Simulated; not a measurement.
# Tl4Sn2, r2SCAN: a self-consistent calculation at fixed positions

Program: an electronic-structure code (development build), plane waves with its own PAW datasets. The cell is a known structure type with other elements put in, at an estimated volume. It was generated, and needn't be a real material.

## Input

Lengths are in Å, energies in eV and positions fractional. Keys for the starting density, mixing and convergence are left out.

```yaml
crystal:
  lattice:
    - [5.359016, 0.0, 0.0]
    - [-2.679508, 4.641048, 0.0]
    - [0.0, 0.0, 6.564881]
  atoms:
    - { symbol: Tl, position: [0.3333, 0.6667, 0.75] }
    - { symbol: Tl, position: [0.6666, 0.3333, 0.25] }
    - { symbol: Sn, position: [0.3333, 0.6667, 0.25] }
    - { symbol: Sn, position: [0.6666, 0.3333, 0.75] }
    - { symbol: Tl, position: [0.0, 0.0, 0.0] }
    - { symbol: Tl, position: [0.0, 0.0, 0.5] }
kpoints:
  mp_grid: { grid: [4, 4, 3], shift: [0.0, 0.0, 0.5] }
magnetization:
  spin_polarized: false
scf:
  occupations: { method: methfessel_paxton, width: 0.0259 }
  lower_state_search: "off"
hamiltonian:
  pseudopotentials: { kind: paw }
  xc: r2scan
basis:
  ecutwfc: 500
```

## Result

- Free energy: -57910.8568 eV per cell, -9651.8095 eV per atom (its zero depends on the PAW datasets)
- Energy extrapolated to zero smearing: -57910.8564 eV per cell
- Valence electrons: 80
- k-points at the start of the run: 14
- Spin: not polarised

Electrons near each atom are the smooth valence density's integral over a sphere (radii in Å: Tl 1.40, Sn 1.40). The spheres may overlap, only waves up to 11 Å⁻¹ are summed, and the values aren't ionic charges.

| Atom | Electrons |
|---|---|
| Tl 1 | 11.32 |
| Tl 2 | 11.32 |
| Sn 3 | 12.16 |
| Sn 4 | 12.16 |
| Tl 5 | 11.27 |
| Tl 6 | 11.27 |

Long-wave Fourier components of the smooth valence density, as its integral over the cell times exp(-iG·r), in electrons:

| h k l | d, Å | Re | Im |
|---|---|---|---|
| 0 1 0 | 4.641 | -1.12 | 0.00 |
| 1 0 0 | 4.641 | -1.14 | -0.01 |
| 1 -1 0 | 4.641 | -1.14 | -0.01 |
| 0 1 1 | 3.790 | 1.96 | 0.00 |
| 0 1 -1 | 3.790 | -1.96 | 0.00 |
| 1 0 1 | 3.790 | -1.96 | 0.00 |
| 1 0 -1 | 3.790 | 1.96 | 0.00 |
| 1 -1 1 | 3.790 | 1.96 | 0.00 |
| 1 -1 -1 | 3.790 | -1.96 | 0.00 |
| 0 0 2 | 3.282 | -17.6 | 0.00 |
| 0 1 2 | 2.680 | 25.5 | 0.00 |
| 0 1 -2 | 2.680 | 25.5 | 0.00 |
| 1 0 2 | 2.680 | 25.6 | 0.00 |
| 1 0 -2 | 2.680 | 25.6 | 0.00 |

This state isn't known to be the ground state.
